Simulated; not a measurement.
# Pt3PPr, PBE: a self-consistent calculation at fixed positions

Program: an electronic-structure code (development build), plane waves with its own PAW datasets. The cell is a known structure type with other elements put in, then strained and with its atoms displaced. It was generated, and needn't be a real material.

## Input

Lengths are in Å, energies in eV and positions fractional. Keys for the starting density, mixing and convergence are left out.

```yaml
crystal:
  lattice:
    - [4.183141, 0.026729, -0.001605]
    - [0.026729, 4.187875, 0.017554]
    - [-0.002033, 0.022238, 5.307612]
  atoms:
    - { symbol: Pt, position: [0.985933, 0.497854, 0.48638] }
    - { symbol: Pt, position: [0.490239, 0.987472, 0.488481] }
    - { symbol: P, position: [0.509479, 0.506416, 0.665062] }
    - { symbol: Pr, position: [0.986236, 0.006816, 0.988163] }
    - { symbol: Pt, position: [0.479345, 0.513629, 0.126827] }
kpoints:
  mp_grid: { grid: [4, 4, 4], shift: [0.0, 0.5, 0.0] }
magnetization:
  spin_polarized: false
scf:
  occupations: { method: fermi_dirac }
  lower_state_search: "off"
hamiltonian:
  pseudopotentials: { kind: paw }
  xc: pbe
basis:
  ecutwfc: 420
```

## Result

- Free energy: -45263.2933 eV per cell, -9052.6587 eV per atom (its zero depends on the PAW datasets)
- Energy extrapolated to zero smearing: -45263.0548 eV per cell
- Valence electrons: 72
- k-points at the start of the run: 32
- Spin: not polarised

Electrons near each atom are the smooth valence density's integral over a sphere (radii in Å: Pt 1.40, P 1.39, Pr 1.40). The spheres may overlap, only waves up to 11 Å⁻¹ are summed, and the values aren't ionic charges.

| Atom | Electrons |
|---|---|
| Pt 1 | 17.20 |
| Pt 2 | 17.20 |
| P 3 | 5.54 |
| Pr 4 | 10.37 |
| Pt 5 | 17.09 |

Long-wave Fourier components of the smooth valence density, as its integral over the cell times exp(-iG·r), in electrons:

| h k l | d, Å | Re | Im |
|---|---|---|---|
| 0 0 1 | 5.308 | -11.9 | -9.44 |
| 0 1 0 | 4.188 | -8.53 | 1.85 |
| 1 0 0 | 4.183 | -8.46 | -0.53 |
| 0 1 1 | 3.301 | -0.21 | 6.81 |
| 1 0 -1 | 3.287 | 0.29 | -7.74 |
| 1 0 1 | 3.284 | -2.11 | 5.88 |
| 0 1 -1 | 3.274 | -1.68 | -7.53 |
| 1 1 0 | 2.978 | -3.47 | -2.10 |
| 1 -1 0 | 2.941 | -3.90 | 2.33 |
| 0 0 2 | 2.654 | 22.6 | -7.18 |
| 1 1 1 | 2.603 | 29.0 | -1.03 |
| 1 1 -1 | 2.591 | 28.4 | 6.66 |
| 1 -1 -1 | 2.579 | 27.1 | 6.17 |
| 1 -1 1 | 2.565 | 29.6 | -1.20 |

This state isn't known to be the ground state.
